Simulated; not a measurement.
# Ge8Ca8Ni8, r2SCAN: a self-consistent calculation at fixed positions

Program: an electronic-structure code (development build), plane waves with its own PAW datasets. The cell is a crystal's, with a point defect. It was generated, and needn't be a real material.

## Input

Lengths are in Å, energies in eV and positions fractional. Keys for the starting density, mixing and convergence are left out.

```yaml
crystal:
  lattice:
    - [4.100019, 4.396232, -6.805102]
    - [0.1764, 8.258006, -0.214101]
    - [4.150752, -0.09083, 6.781126]
  atoms:
    - { symbol: Ge, position: [0.259834, 0.502222, 0.986405] }
    - { symbol: Ge, position: [0.262319, 0.982136, 0.984541] }
    - { symbol: Ge, position: [0.759751, 0.254636, 0.496604] }
    - { symbol: Ge, position: [0.76519, 0.739684, 0.495261] }
    - { symbol: Ge, position: [0.231647, 0.256596, 0.511018] }
    - { symbol: Ca, position: [0.241395, 0.772927, 0.508615] }
    - { symbol: Ge, position: [0.74729, 0.006848, 0.008507] }
    - { symbol: Ge, position: [0.724099, 0.522387, 0.999424] }
    - { symbol: Ni, position: [0.126614, 0.072807, 0.623466] }
    - { symbol: Ni, position: [0.124671, 0.560006, 0.632989] }
    - { symbol: Ni, position: [0.619586, 0.317384, 0.13434] }
    - { symbol: Ni, position: [0.620976, 0.816736, 0.123702] }
    - { symbol: Ni, position: [0.377893, 0.188006, 0.875042] }
    - { symbol: Ni, position: [0.375824, 0.692146, 0.877193] }
    - { symbol: Ni, position: [0.862656, 0.445443, 0.370228] }
    - { symbol: Ni, position: [0.879268, 0.940526, 0.3832] }
    - { symbol: Ca, position: [0.054893, 0.097609, 0.213492] }
    - { symbol: Ge, position: [0.050074, 0.604253, 0.212791] }
    - { symbol: Ca, position: [0.537274, 0.352272, 0.713246] }
    - { symbol: Ca, position: [0.537532, 0.856241, 0.701231] }
    - { symbol: Ca, position: [0.45713, 0.139547, 0.28607] }
    - { symbol: Ca, position: [0.463986, 0.641543, 0.287188] }
    - { symbol: Ca, position: [0.959135, 0.39294, 0.789867] }
    - { symbol: Ca, position: [0.956396, 0.890485, 0.790675] }
kpoints:
  mp_grid: { grid: [3, 3, 3], shift: [0.5, 0.0, 0.0] }
magnetization:
  spin_polarized: false
scf:
  occupations: { method: fermi_dirac }
  lower_state_search: "off"
hamiltonian:
  pseudopotentials: { kind: paw }
  xc: r2scan
basis:
  ecutwfc: 500
```

## Result

- Free energy: -95764.1588 eV per cell, -3990.1733 eV per atom (its zero depends on the PAW datasets)
- Energy extrapolated to zero smearing: -95763.8663 eV per cell
- Valence electrons: 336
- k-points at the start of the run: 14
- Spin: not polarised

Electrons near each atom are the smooth valence density's integral over a sphere (radii in Å: Ge 1.40, Ca 1.40, Ni 1.38). The spheres may overlap, only waves up to 11 Å⁻¹ are summed, and the values aren't ionic charges.

| Atom | Electrons |
|---|---|
| Ge 1 | 13.06 |
| Ge 2 | 13.12 |
| Ge 3 | 13.12 |
| Ge 4 | 13.10 |
| Ge 5 | 13.10 |
| Ca 6 | 8.88 |
| Ge 7 | 12.99 |
| Ge 8 | 13.04 |
| Ni 9 | 17.66 |
| Ni 10 | 17.60 |
| Ni 11 | 17.52 |
| Ni 12 | 17.55 |
| Ni 13 | 17.54 |
| Ni 14 | 17.68 |
| Ni 15 | 17.57 |
| Ni 16 | 17.50 |
| Ca 17 | 8.57 |
| Ge 18 | 12.62 |
| Ca 19 | 8.54 |
| Ca 20 | 8.59 |
| Ca 21 | 8.51 |
| Ca 22 | 8.61 |
| Ca 23 | 8.54 |
| Ca 24 | 8.56 |

Long-wave Fourier components of the smooth valence density, as the integral over the cell of the density times exp(-iG·r), in electrons:

| h k l | d, Å | Re | Im |
|---|---|---|---|
| 1 1 0 | 7.288 | -5.58 | -0.30 |
| 0 0 1 | 7.045 | 4.67 | -1.83 |
| 1 0 0 | 6.908 | 1.60 | 1.62 |
| 0 1 0 | 6.887 | -3.73 | 0.87 |
| 1 0 -1 | 6.731 | -113 | -4.81 |
| 1 1 -1 | 5.793 | 2.56 | 4.24 |
| 0 1 1 | 5.646 | 2.03 | 12.0 |
| 1 1 1 | 4.557 | 7.71 | 3.25 |
| 2 1 -1 | 4.454 | -2.10 | -3.07 |
| 0 1 -1 | 4.424 | -4.27 | 5.42 |
| 1 -1 -1 | 4.207 | -2.06 | -1.13 |
| 2 1 0 | 4.135 | -2.55 | 11.5 |
| 1 2 0 | 4.122 | 1.43 | -8.50 |
| 1 0 1 | 4.078 | -3.85 | -8.42 |

This state isn't known to be the ground state. Spin polarisation was switched off, and a magnetic state may lie much lower.
